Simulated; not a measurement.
# GaH2, r2SCAN: a self-consistent calculation at fixed positions

Program: an electronic-structure code (development build), plane waves with its own PAW datasets. The system is an isolated atom, molecule or cluster in a periodic box.

## Input

Lengths are in Å, energies in eV and positions fractional. Keys for the starting density, mixing and convergence are left out.

```yaml
crystal:
  lattice:
    - [13.760895, 0.0, 0.0]
    - [0.0, 13.760895, 0.0]
    - [0.0, 0.0, 13.760895]
  atoms:
    - { symbol: Ga, position: [0.5, 0.5, 0.5] }
    - { symbol: H, position: [0.5, 0.5, 0.600356449] }
    - { symbol: H, position: [0.5, 0.5, 0.399643551] }
kpoints:
  mp_grid: { grid: [1, 1, 1], shift: [0.0, 0.0, 0.0] }
magnetization:
  spin_polarized: false
scf:
  occupations: { method: cold, width: 0.0395 }
  lower_state_search: "off"
hamiltonian:
  pseudopotentials: { kind: paw }
  xc: r2scan
basis:
  ecutwfc: 500
```

## Result

- Free energy: -3818.0211 eV per cell, -1272.6737 eV per atom (its zero depends on the PAW datasets)
- Energy extrapolated to zero smearing: -3818.0130 eV per cell
- Valence electrons: 15
- k-points at the start of the run: 1
- Spin: not polarised

Electrons near each atom are the smooth valence density's integral over a sphere (radii in Å: Ga 1.40, H 0.66). The spheres may overlap, only waves up to 11 Å⁻¹ are summed, and the values aren't ionic charges.

| Atom | Electrons |
|---|---|
| Ga 1 | 12.36 |
| H 2 | 0.75 |
| H 3 | 0.75 |

Long-wave Fourier components of the smooth valence density, as its integral over the cell times exp(-iG·r), in electrons:

| h k l | d, Å | Re | Im |
|---|---|---|---|
| 0 0 1 | 13.761 | -14.3 | 0.00 |
| 0 1 0 | 13.761 | -14.6 | 0.00 |
| 1 0 0 | 13.761 | -14.6 | 0.00 |
| 0 1 1 | 9.730 | 13.9 | 0.00 |
| 0 1 -1 | 9.730 | 13.9 | 0.00 |
| 1 0 1 | 9.730 | 13.9 | 0.00 |
| 1 0 -1 | 9.730 | 13.9 | 0.00 |
| 1 1 0 | 9.730 | 14.3 | 0.00 |
| 1 -1 0 | 9.730 | 14.3 | 0.00 |
| 1 1 1 | 7.945 | -13.6 | 0.00 |
| 1 1 -1 | 7.945 | -13.6 | 0.00 |
| 1 -1 1 | 7.945 | -13.6 | 0.00 |
| 1 -1 -1 | 7.945 | -13.6 | 0.00 |
| 0 0 2 | 6.880 | 12.4 | 0.00 |

This state isn't known to be the ground state.
